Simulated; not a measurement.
# FeO3Ba, HSE06: a self-consistent calculation at fixed positions

Program: an electronic-structure code (development build), plane waves with its own PAW datasets. The cell is strained, with displaced atoms. It was generated, and needn't be a real material.

## Input

Lengths are in Å, energies in eV and positions fractional. Keys for the starting density, mixing and convergence are left out.

```yaml
crystal:
  lattice:
    - [4.016036, -0.05289, -0.067817]
    - [-0.05289, 3.967524, -0.05102]
    - [-0.067817, -0.05102, 4.162]
  atoms:
    - { symbol: Fe, position: [0.512119, 0.48788, 0.516073], spin: 4.0 }
    - { symbol: O, position: [0.503968, 0.504451, 0.038308] }
    - { symbol: O, position: [0.027072, 0.48293, 0.52008] }
    - { symbol: O, position: [0.521167, 0.027954, 0.473054] }
    - { symbol: Ba, position: [0.980559, 0.989419, 0.996412] }
kpoints:
  mp_grid: { grid: [3, 3, 3], shift: [0, 0, 0] }
magnetization:
  spin_polarized: true
scf:
  occupations: { method: gaussian, width: 0.0571 }
hamiltonian:
  pseudopotentials: { kind: paw }
  xc: hse06
basis:
  ecutwfc: 420
```

## Result

The hybrid ran on the mesh above. Its free energy and density were then corrected to a 5×5×4 mesh, by adding the change that a PBE run showed between the two meshes.

- Free energy: -12136.7352 eV per cell, -2427.3470 eV per atom (its zero depends on the PAW datasets)
- Valence electrons: 44
- k-points at the start of the run: 14
- Spin: collinear
- Total spin moment of the cell: about 4.0 μB

Electrons near each atom are the smooth valence density's integral over a sphere (radii in Å: Fe 1.40, O 0.95, Ba 1.40). The spheres may overlap, only waves up to 11 Å⁻¹ are summed, and the values aren't ionic charges. The spin moments are the program's own, from other spheres that don't overlap.

| Atom | Electrons | Spin moment, μB |
|---|---|---|
| Fe 1 | 15.86 | 3.52 |
| O 2 | 5.63 | -0.03 |
| O 3 | 5.65 | 0.01 |
| O 4 | 5.67 | 0.06 |
| Ba 5 | 7.40 | 0.01 |

Long-wave Fourier components of the smooth valence density, as its integral over the cell times exp(-iG·r), in electrons:

| h k l | d, Å | Re | Im |
|---|---|---|---|
| 0 0 1 | 4.159 | -12.5 | -0.08 |
| 1 0 0 | 4.013 | -12.6 | 1.53 |
| 0 1 0 | 3.966 | -12.6 | -1.96 |
| 1 0 -1 | 2.938 | 9.65 | -1.49 |
| 0 1 -1 | 2.908 | 9.74 | 3.66 |
| 1 -1 0 | 2.860 | 9.56 | -0.45 |
| 1 0 1 | 2.841 | 9.58 | 1.15 |
| 0 1 1 | 2.834 | 9.57 | 1.15 |
| 1 1 0 | 2.783 | 9.42 | 1.94 |
| 1 -1 -1 | 2.362 | 3.32 | 0.44 |
| 1 1 -1 | 2.359 | 3.01 | -1.44 |
| 1 -1 1 | 2.351 | 3.25 | 1.00 |
| 1 1 1 | 2.270 | 2.78 | -0.93 |
| 0 0 2 | 2.080 | 18.5 | -2.92 |

This state isn't known to be the ground state. A hybrid can settle in a wrong state on a partly filled d or f shell, so these values are doubtful.
